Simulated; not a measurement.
# Ru2Cl6, PBE with spin-orbit coupling: a self-consistent calculation at fixed positions

Program: an electronic-structure code (development build), plane waves with its own PAW datasets. The cell is a known structure type with other elements put in, at an estimated volume. It was generated, and needn't be a real material.

## Input

Lengths are in Å, energies in eV and positions fractional. Keys for the starting density, mixing and convergence are left out.

```yaml
crystal:
  lattice:
    - [0.0, -3.578809, 5.25556]
    - [2.919714, -2.069561, -5.25556]
    - [4.0037, 2.069561, 5.25556]
  atoms:
    - { symbol: Ru, position: [0.0, 0.0, 0.0], spin: 2, spin_axis: [0.6417, -0.14809, -0.75252] }
    - { symbol: Ru, position: [0.5, 0.5, 0.5], spin: 2, spin_axis: [0.6417, -0.14809, -0.75252] }
    - { symbol: Cl, position: [0.4, 0.9, 0.75] }
    - { symbol: Cl, position: [0.1, 0.25, 0.75] }
    - { symbol: Cl, position: [0.75, 0.6, 0.75] }
    - { symbol: Cl, position: [0.6, 0.1, 0.25] }
    - { symbol: Cl, position: [0.9, 0.75, 0.25] }
    - { symbol: Cl, position: [0.25, 0.4, 0.25] }
kpoints:
  mp_grid: { grid: [4, 4, 3], shift: [0.0, 0.0, 0.5] }
magnetization:
  noncollinear: true
  spin_orbit: true
scf:
  occupations: { method: fermi_dirac }
hamiltonian:
  pseudopotentials: { kind: paw_fr }
  xc: pbe
basis:
  ecutwfc: 420
```

## Result

- Free energy: -18239.9782 eV per cell, -2279.9973 eV per atom (its zero depends on the PAW datasets)
- Energy extrapolated to zero smearing: -18239.8789 eV per cell
- Valence electrons: 74
- k-points at the start of the run: 26
- Spin: spinor wavefunctions
- Total spin moment of the cell: about (1.6, 0.8, 0.5) μB

Electrons near each atom are the smooth valence density's integral over a sphere (radii in Å: Ru 1.40, Cl 1.28). The spheres may overlap, only waves up to 11 Å⁻¹ are summed, and the values aren't ionic charges. The spin moments are the program's own, under a smooth weight round each atom that overlaps its neighbours', so an atom can show some of a neighbour's spin and they needn't add up to the total.

| Atom | Electrons | Spin moment (x, y, z), μB |
|---|---|---|
| Ru 1 | 14.62 | 0.53, 0.27, 0.17 |
| Ru 2 | 14.62 | 0.53, 0.27, 0.17 |
| Cl 3 | 6.12 | 0.04, 0.02, 0.02 |
| Cl 4 | 6.12 | 0.04, 0.02, 0.01 |
| Cl 5 | 6.12 | 0.04, 0.03, 0.01 |
| Cl 6 | 6.12 | 0.04, 0.02, 0.02 |
| Cl 7 | 6.12 | 0.04, 0.02, 0.01 |
| Cl 8 | 6.12 | 0.04, 0.03, 0.01 |

Long-wave Fourier components of the smooth valence density, as the integral over the cell of the density times exp(-iG·r), in electrons:

| h k l | d, Å | Re | Im |
|---|---|---|---|
| 1 0 1 | 4.669 | 26.8 | 0.00 |
| 1 -1 0 | 4.669 | 26.8 | 0.00 |
| 0 1 -1 | 4.669 | 26.8 | 0.00 |
| 1 0 -1 | 3.439 | 19.6 | 0.00 |
| 0 1 1 | 3.439 | 19.6 | 0.00 |
| 1 -1 2 | 3.439 | 19.6 | 0.00 |
| 1 1 0 | 3.179 | 8.94 | 0.00 |
| 2 -1 1 | 3.179 | 8.94 | 0.00 |
| 1 -2 1 | 3.179 | 8.94 | 0.00 |
| 0 0 2 | 2.935 | -1.24 | 0.00 |
| 1 1 -1 | 2.796 | -15.9 | 0.00 |
| 2 -1 0 | 2.796 | 15.9 | 0.00 |
| 1 1 1 | 2.796 | 15.9 | 0.00 |
| 1 -2 0 | 2.796 | -15.9 | 0.00 |

This state isn't known to be the ground state.
